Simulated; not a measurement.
# N, PBEsol: a self-consistent calculation at fixed positions

Program: an electronic-structure code (development build), plane waves with its own PAW datasets. The system is an isolated atom, molecule or cluster in a periodic box.

## Input

Lengths are in Å, energies in eV and positions fractional. Keys for the starting density, mixing and convergence are left out.

```yaml
crystal:
  lattice:
    - [10.168976, 0.0, 0.0]
    - [0.0, 10.168976, 0.0]
    - [0.0, 0.0, 10.168976]
  atoms:
    - { symbol: "N", position: [0.5, 0.5, 0.5], spin: 3.0 }
kpoints:
  mp_grid: { grid: [1, 1, 1], shift: [0.0, 0.0, 0.0] }
magnetization:
  spin_polarized: true
scf:
  occupations: { method: fermi_dirac }
hamiltonian:
  pseudopotentials: { kind: paw }
  xc: pbesol
basis:
  ecutwfc: 420
```

## Result

- Free energy: -373.0331 eV per cell, -373.0331 eV per atom (its zero depends on the PAW datasets)
- Energy extrapolated to zero smearing: -373.0331 eV per cell
- Valence electrons: 5
- k-points at the start of the run: 1
- Spin: collinear
- Total spin moment of the cell: about 3.0 μB

Electrons near each atom are the smooth valence density's integral over a sphere (radii in Å: N 1.02). The spheres may overlap, only waves up to 11 Å⁻¹ are summed, and the values aren't ionic charges. The spin moments are the program's own, from other spheres that don't overlap.

| Atom | Electrons | Spin moment, μB |
|---|---|---|
| N 1 | 4.03 | 3.00 |

Long-wave Fourier components of the smooth valence density, as its integral over the cell times exp(-iG·r), in electrons:

| h k l | d, Å | Re | Im |
|---|---|---|---|
| 0 0 1 | 10.169 | -4.79 | 0.00 |
| 0 1 0 | 10.169 | -4.79 | 0.00 |
| 1 0 0 | 10.169 | -4.79 | 0.00 |
| 0 1 1 | 7.191 | 4.58 | 0.00 |
| 0 1 -1 | 7.191 | 4.58 | 0.00 |
| 1 0 1 | 7.191 | 4.58 | 0.00 |
| 1 0 -1 | 7.191 | 4.58 | 0.00 |
| 1 1 0 | 7.191 | 4.58 | 0.00 |
| 1 -1 0 | 7.191 | 4.58 | 0.00 |
| 1 1 1 | 5.871 | -4.39 | 0.00 |
| 1 1 -1 | 5.871 | -4.39 | 0.00 |
| 1 -1 1 | 5.871 | -4.39 | 0.00 |
| 1 -1 -1 | 5.871 | -4.39 | 0.00 |
| 0 0 2 | 5.085 | 4.21 | 0.00 |

This state isn't known to be the ground state.
